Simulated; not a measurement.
# Sr2Mo2O8, r2SCAN with spin-orbit coupling: a self-consistent calculation at fixed positions

Program: an electronic-structure code (development build), plane waves with its own PAW datasets. The cell matches entry 1533564 of the Crystallography Open Database, at 1.000 times its volume per atom.

## Input

Lengths are in Å, energies in eV and positions fractional. Keys for the starting density, mixing and convergence are left out.

```yaml
crystal:
  lattice:
    - [0.0, 5.389353, 0.0]
    - [5.389353, 0.0, 0.0]
    - [2.694677, 2.694677, -6.010064]
  atoms:
    - { symbol: Sr, position: [0.875, 0.625, 0.75] }
    - { symbol: Sr, position: [0.125, 0.375, 0.25] }
    - { symbol: Mo, position: [0.375, 0.125, 0.75] }
    - { symbol: Mo, position: [0.625, 0.875, 0.25] }
    - { symbol: O, position: [0.1579, 0.2806, 0.9134] }
    - { symbol: O, position: [0.7806, 0.9287, 0.4134] }
    - { symbol: O, position: [0.4287, 0.806, 0.9134] }
    - { symbol: O, position: [0.306, 0.6579, 0.4134] }
    - { symbol: O, position: [0.8421, 0.7194, 0.0866] }
    - { symbol: O, position: [0.2194, 0.0713, 0.5866] }
    - { symbol: O, position: [0.5713, 0.194, 0.0866] }
    - { symbol: O, position: [0.694, 0.3421, 0.5866] }
kpoints:
  mp_grid: { grid: [4, 4, 3], shift: [0.5, 0.5, 0.0] }
magnetization:
  noncollinear: true
  spin_orbit: true
scf:
  occupations: { method: fermi_dirac, width: 0.0227 }
hamiltonian:
  pseudopotentials: { kind: paw_fr }
  xc: r2scan
basis:
  ecutwfc: 500
```

## Result

- Free energy: -21586.1485 eV per cell, -1798.8457 eV per atom (its zero depends on the PAW datasets)
- Energy extrapolated to zero smearing: -21586.1485 eV per cell
- Valence electrons: 96
- k-points at the start of the run: 24
- Spin: spinor wavefunctions, with every site's spin moment under 0.01 μB

Electrons near each atom are the smooth valence density's integral over a sphere (radii in Å: Sr 1.40, Mo 1.40, O 0.95). The spheres may overlap, only waves up to 11 Å⁻¹ are summed, and the values aren't ionic charges.

| Atom | Electrons |
|---|---|
| Sr 1 | 8.03 |
| Sr 2 | 8.03 |
| Mo 3 | 14.37 |
| Mo 4 | 14.37 |
| O 5 | 5.78 |
| O 6 | 5.78 |
| O 7 | 5.78 |
| O 8 | 5.78 |
| O 9 | 5.78 |
| O 10 | 5.78 |
| O 11 | 5.78 |
| O 12 | 5.78 |

Long-wave Fourier components of the smooth valence density, as its integral over the cell times exp(-iG·r), in electrons:

| h k l | d, Å | Re | Im |
|---|---|---|---|
| 0 1 0 | 4.918 | 10.6 | 0.00 |
| 0 1 1 | 4.918 | 10.6 | 0.00 |
| 1 0 0 | 4.918 | -10.6 | 0.00 |
| 1 0 1 | 4.918 | 10.6 | 0.00 |
| 1 1 0 | 3.218 | -27.0 | 0.00 |
| 1 -1 -1 | 3.218 | -27.0 | 0.00 |
| 1 1 2 | 3.218 | 27.0 | 0.00 |
| 1 -1 1 | 3.218 | 27.0 | 0.00 |
| 0 1 2 | 3.215 | -12.2 | 0.00 |
| 0 1 -1 | 3.215 | -12.2 | 0.00 |
| 1 0 2 | 3.215 | 12.2 | 0.00 |
| 1 0 -1 | 3.215 | -12.2 | 0.00 |
| 0 0 2 | 3.005 | -7.57 | 0.00 |
| 0 2 1 | 2.695 | 2.84 | 0.00 |

This state isn't known to be the ground state.
